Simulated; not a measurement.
# MgSnNi2Sb2Rh2Mn2, r2SCAN: a self-consistent calculation at fixed positions

Program: an electronic-structure code (development build), plane waves with its own PAW datasets. The cell is a stack of two films. It was generated, and needn't be a real material.

## Input

Lengths are in Å, energies in eV and positions fractional. Keys for the starting density, mixing and convergence are left out.

```yaml
crystal:
  lattice:
    - [4.403871, 0.004734, -0.011693]
    - [2.197836, -3.751589, -0.090591]
    - [-0.030493, 0.255171, 11.03528]
  atoms:
    - { symbol: Mg, position: [0.968196, 0.981347, 0.280757] }
    - { symbol: Sn, position: [0.331315, 0.270542, 0.09926] }
    - { symbol: Ni, position: [0.749168, 0.591162, 0.17433] }
    - { symbol: Ni, position: [0.003942, 0.96977, 0.055926] }
    - { symbol: Sb, position: [0.161802, 0.373203, 0.387839] }
    - { symbol: Sb, position: [0.563678, 0.688082, 0.705066] }
    - { symbol: Rh, position: [0.6196, 0.714758, 0.468829] }
    - { symbol: Rh, position: [0.911592, 0.153762, 0.792166] }
    - { symbol: Mn, position: [0.869241, 0.102589, 0.531266] }
    - { symbol: Mn, position: [0.123143, 0.481778, 0.880784] }
kpoints:
  mp_grid: { grid: [5, 5, 2], shift: [0.0, 0.5, 0.5] }
magnetization:
  spin_polarized: false
scf:
  occupations: { method: fermi_dirac }
  lower_state_search: "off"
hamiltonian:
  pseudopotentials: { kind: paw }
  xc: r2scan
basis:
  ecutwfc: 500
```

## Result

- Free energy: -53285.6310 eV per cell, -5328.5631 eV per atom (its zero depends on the PAW datasets)
- Energy extrapolated to zero smearing: -53285.4067 eV per cell
- Valence electrons: 154
- k-points at the start of the run: 25
- Spin: not polarised

Electrons near each atom are the smooth valence density's integral over a sphere (radii in Å: Mg 1.40, Sn 1.40, Ni 1.38, Sb 1.40, Rh 1.40, Mn 1.40). The spheres may overlap, only waves up to 11 Å⁻¹ are summed, and the values aren't ionic charges.

| Atom | Electrons |
|---|---|
| Mg 1 | 9.32 |
| Sn 2 | 12.52 |
| Ni 3 | 17.69 |
| Ni 4 | 17.67 |
| Sb 5 | 13.57 |
| Sb 6 | 13.30 |
| Rh 7 | 16.67 |
| Rh 8 | 16.50 |
| Mn 9 | 14.42 |
| Mn 10 | 14.38 |

Long-wave Fourier components of the smooth valence density, as its integral over the cell times exp(-iG·r), in electrons:

| h k l | d, Å | Re | Im |
|---|---|---|---|
| 0 0 1 | 11.027 | 3.31 | -9.11 |
| 0 0 2 | 5.513 | 4.23 | -4.93 |
| 1 0 0 | 3.802 | 31.7 | 18.7 |
| 1 1 0 | 3.794 | 3.41 | -16.9 |
| 0 1 0 | 3.751 | -0.57 | -2.04 |
| 0 0 3 | 3.675 | -29.0 | -29.2 |
| 1 1 -1 | 3.619 | -2.72 | 0.41 |
| 1 0 1 | 3.615 | 16.5 | -19.0 |
| 0 1 -1 | 3.602 | -5.00 | -8.52 |
| 1 0 -1 | 3.574 | 17.3 | -12.3 |
| 1 1 1 | 3.557 | 5.42 | 27.5 |
| 0 1 1 | 3.503 | 3.21 | -5.49 |
| 0 1 -2 | 3.169 | 1.73 | 9.61 |
| 1 1 -2 | 3.167 | 11.0 | 25.5 |

This state isn't known to be the ground state.
